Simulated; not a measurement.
# Tl6In2, PBEsol with spin-orbit coupling: a self-consistent calculation at fixed positions

Program: an electronic-structure code (development build), plane waves with its own PAW datasets. The cell is a known structure type with other elements put in, at an estimated volume, with no exact symmetry. It was generated, and needn't be a real material.

## Input

Lengths are in Å, energies in eV and positions fractional. Keys for the starting density, mixing and convergence are left out.

```yaml
crystal:
  lattice:
    - [6.79102497, -0.1049961, 0.05696184]
    - [-0.08409872, 5.22032718, -0.069843]
    - [0.04948184, -0.07574737, 5.67050568]
  atoms:
    - { symbol: Tl, position: [0.00201, 0.237661, 0.684094] }
    - { symbol: Tl, position: [0.501836, 0.271801, 0.669665] }
    - { symbol: Tl, position: [0.500574, 0.755452, 0.344423] }
    - { symbol: Tl, position: [0.990848, 0.767607, 0.344155] }
    - { symbol: Tl, position: [0.243715, 0.731842, 0.818583] }
    - { symbol: Tl, position: [0.754404, 0.282156, 0.156238] }
    - { symbol: In, position: [0.241368, 0.241528, 0.171558] }
    - { symbol: In, position: [0.761973, 0.754206, 0.846713] }
kpoints:
  mp_grid: { grid: [3, 4, 3], shift: [0.5, 0.0, 0.5] }
magnetization:
  noncollinear: true
  spin_orbit: true
scf:
  occupations: { method: gaussian, width: 0.0495 }
hamiltonian:
  pseudopotentials: { kind: paw_fr }
  xc: pbesol
basis:
  ecutwfc: 420
```

## Result

- Free energy: -79037.9477 eV per cell, -9879.7435 eV per atom (its zero depends on the PAW datasets)
- Energy extrapolated to zero smearing: -79037.9452 eV per cell
- Valence electrons: 104
- k-points at the start of the run: 19
- Spin: spinor wavefunctions, with every site's spin moment under 0.01 μB

Electrons near each atom are the smooth valence density's integral over a sphere (radii in Å: Tl 1.40, In 1.40). The spheres may overlap, only waves up to 11 Å⁻¹ are summed, and the values aren't ionic charges.

| Atom | Electrons |
|---|---|
| Tl 1 | 11.36 |
| Tl 2 | 11.33 |
| Tl 3 | 11.32 |
| Tl 4 | 11.34 |
| Tl 5 | 11.34 |
| Tl 6 | 11.35 |
| In 7 | 11.39 |
| In 8 | 11.42 |

Long-wave Fourier components of the smooth valence density, as its integral over the cell times exp(-iG·r), in electrons:

| h k l | d, Å | Re | Im |
|---|---|---|---|
| 1 0 0 | 6.788 | 2.20 | 0.67 |
| 0 0 1 | 5.668 | 0.38 | 1.56 |
| 0 1 0 | 5.217 | -1.51 | 0.21 |
| 1 0 1 | 4.386 | 2.03 | 2.55 |
| 1 0 -1 | 4.316 | 1.47 | 1.26 |
| 1 -1 0 | 4.200 | 4.11 | -1.21 |
| 1 1 0 | 4.075 | 1.05 | -0.82 |
| 0 1 -1 | 3.890 | -0.84 | -1.10 |
| 0 1 1 | 3.789 | -1.99 | -3.32 |
| 1 -1 1 | 3.427 | -1.78 | -0.76 |
| 2 0 0 | 3.394 | -0.92 | 0.62 |
| 1 1 -1 | 3.326 | 1.60 | -3.49 |
| 1 -1 -1 | 3.325 | 1.39 | 0.37 |
| 1 1 1 | 3.292 | -5.57 | 1.50 |

This state isn't known to be the ground state.
